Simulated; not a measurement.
# PLi, Hartree-Fock: a self-consistent calculation at fixed positions

Program: an electronic-structure code (development build), plane waves with its own PAW datasets. The cell is a known structure type with other elements put in, then strained and with its atoms displaced. It was generated, and needn't be a real material.

## Input

Lengths are in Å, energies in eV and positions fractional. Keys for the starting density, mixing and convergence are left out.

```yaml
crystal:
  lattice:
    - [0.035614, 2.430994, 2.467579]
    - [2.403826, 0.028824, 2.474369]
    - [2.504118, 2.538076, -0.071468]
  atoms:
    - { symbol: P, position: [0.479432, 0.494723, 0.515845] }
    - { symbol: Li, position: [0.005577, 0.083054, 0.960349] }
kpoints:
  mp_grid: { grid: [4, 4, 4], shift: [0, 0, 0] }
magnetization:
  spin_polarized: false
scf:
  occupations: { method: fermi_dirac }
hamiltonian:
  pseudopotentials: { kind: paw }
  xc: hf
basis:
  ecutwfc: 420
```

## Result

The hybrid ran on the mesh above. Its free energy and density were then corrected to a 6×6×6 mesh, by adding the change that a PBE run showed between the two meshes.

- Free energy: -943.2103 eV per cell, -471.6051 eV per atom (its zero depends on the PAW datasets)
- Valence electrons: 8
- k-points at the start of the run: 36
- Spin: not polarised

Electrons near each atom are the smooth valence density's integral over a sphere (radii in Å: P 1.39, Li 1.40). The spheres may overlap, only waves up to 11 Å⁻¹ are summed, and the values aren't ionic charges.

| Atom | Electrons |
|---|---|
| P 1 | 4.09 |
| Li 2 | 3.27 |

Long-wave Fourier components of the smooth valence density, as its integral over the cell times exp(-iG·r), in electrons:

| h k l | d, Å | Re | Im |
|---|---|---|---|
| 0 0 1 | 2.960 | 0.27 | 0.62 |
| 1 1 1 | 2.850 | 0.25 | -0.66 |
| 0 1 0 | 2.803 | 0.11 | -0.98 |
| 1 0 0 | 2.793 | 0.39 | -0.26 |
| 1 1 0 | 2.505 | 2.34 | -0.72 |
| 1 0 1 | 2.466 | 2.51 | 0.38 |
| 0 1 1 | 2.433 | 2.42 | -0.50 |
| 0 1 -1 | 1.785 | 0.98 | -0.95 |
| 1 1 2 | 1.782 | 1.35 | -0.08 |
| 1 0 -1 | 1.767 | 1.28 | -0.38 |
| 2 1 1 | 1.732 | 1.32 | -0.44 |
| 1 2 1 | 1.724 | 0.97 | -0.99 |
| 1 -1 0 | 1.687 | 1.23 | 0.63 |
| 1 1 -1 | 1.536 | 1.07 | -0.86 |

A later search on this cell and these settings reached a lower state, so the state above isn't the ground state.
